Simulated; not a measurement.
# Li8K8Se8, a composed functional: a self-consistent calculation at fixed positions

Program: an electronic-structure code (development build), plane waves with its own PAW datasets. The cell is disordered. It was generated, and needn't be a real material.

## Input

Lengths are in Å, energies in eV and positions fractional. Keys for the starting density, mixing and convergence are left out.

```yaml
crystal:
  lattice:
    - [7.990326, -0.555804, 0.305344]
    - [0.326799, 9.301882, 1.028337]
    - [-0.241766, -0.057042, 8.175553]
  atoms:
    - { symbol: Li, position: [0.73734, 0.927629, 0.051532] }
    - { symbol: Li, position: [0.206978, 0.184684, 0.177496] }
    - { symbol: Li, position: [0.280319, 0.70024, 0.593812] }
    - { symbol: Li, position: [0.937575, 0.765382, 0.910817] }
    - { symbol: Li, position: [0.938864, 0.068536, 0.336697] }
    - { symbol: Li, position: [0.019625, 0.514762, 0.819707] }
    - { symbol: Li, position: [0.220134, 0.097265, 0.492498] }
    - { symbol: Li, position: [0.791585, 0.268963, 0.06707] }
    - { symbol: K, position: [0.56295, 0.91998, 0.716454] }
    - { symbol: K, position: [0.55472, 0.082245, 0.304551] }
    - { symbol: K, position: [0.010694, 0.522817, 0.258152] }
    - { symbol: K, position: [0.303478, 0.683677, 0.971555] }
    - { symbol: K, position: [0.385099, 0.389177, 0.403622] }
    - { symbol: K, position: [0.54862, 0.722415, 0.316965] }
    - { symbol: K, position: [0.910934, 0.769211, 0.536459] }
    - { symbol: K, position: [0.654195, 0.460305, 0.72514] }
    - { symbol: Se, position: [0.779731, 0.301868, 0.437039] }
    - { symbol: Se, position: [0.903046, 0.067085, 0.654544] }
    - { symbol: Se, position: [0.05016, 0.310258, 0.593494] }
    - { symbol: Se, position: [0.312688, 0.025052, 0.962772] }
    - { symbol: Se, position: [0.405028, 0.208592, 0.729057] }
    - { symbol: Se, position: [0.714964, 0.5854, 0.044224] }
    - { symbol: Se, position: [0.994491, 0.095876, 0.946212] }
    - { symbol: Se, position: [0.159218, 0.91753, 0.737628] }
kpoints:
  mp_grid: { grid: [3, 2, 3], shift: [0.5, 0.5, 0.5] }
magnetization:
  spin_polarized: false
scf:
  occupations: { method: fermi_dirac, width: 0.0259 }
  lower_state_search: "off"
hamiltonian:
  pseudopotentials: { kind: paw }
  xc: { exchange: { slater: 0.58, rpbe: 0.42 }, correlation: vwn5 }
basis:
  ecutwfc: 420
```

## Result

- Free energy: -57336.6546 eV per cell, -2389.0273 eV per atom (its zero depends on the PAW datasets)
- Energy extrapolated to zero smearing: -57336.6368 eV per cell
- Valence electrons: 224
- k-points at the start of the run: 9
- Spin: not polarised

Electrons near each atom are the smooth valence density's integral over a sphere (radii in Å: Li 1.40, K 1.40, Se 1.40). The spheres may overlap, only waves up to 11 Å⁻¹ are summed, and the values aren't ionic charges.

| Atom | Electrons |
|---|---|
| Li 1 | 2.52 |
| Li 2 | 2.65 |
| Li 3 | 2.56 |
| Li 4 | 2.70 |
| Li 5 | 2.65 |
| Li 6 | 2.47 |
| Li 7 | 2.79 |
| Li 8 | 2.49 |
| K 9 | 7.95 |
| K 10 | 7.92 |
| K 11 | 7.92 |
| K 12 | 7.90 |
| K 13 | 7.92 |
| K 14 | 7.90 |
| K 15 | 7.93 |
| K 16 | 7.92 |
| Se 17 | 15.06 |
| Se 18 | 15.15 |
| Se 19 | 15.01 |
| Se 20 | 15.07 |
| Se 21 | 15.00 |
| Se 22 | 15.02 |
| Se 23 | 15.06 |
| Se 24 | 15.20 |

Long-wave Fourier components of the smooth valence density, as the integral over the cell of the density times exp(-iG·r), in electrons:

| h k l | d, Å | Re | Im |
|---|---|---|---|
| 0 1 0 | 9.311 | 28.1 | -29.1 |
| 0 0 1 | 8.136 | -7.38 | 39.5 |
| 1 0 0 | 8.011 | 18.9 | 3.67 |
| 0 1 1 | 6.463 | 20.7 | 62.5 |
| 1 -1 0 | 6.168 | 10.1 | -14.7 |
| 1 1 0 | 5.982 | 9.86 | -37.1 |
| 0 1 -1 | 5.838 | 1.77 | -8.11 |
| 1 0 1 | 5.744 | 13.0 | 3.10 |
| 1 0 -1 | 5.674 | -30.8 | -27.9 |
| 1 -1 -1 | 5.059 | -3.05 | -36.0 |
| 1 1 1 | 5.001 | 1.18 | -7.95 |
| 1 -1 1 | 4.783 | 24.7 | -5.41 |
| 1 1 -1 | 4.656 | -7.51 | -37.4 |
| 0 2 0 | 4.656 | 9.14 | -18.7 |

This state isn't known to be the ground state.
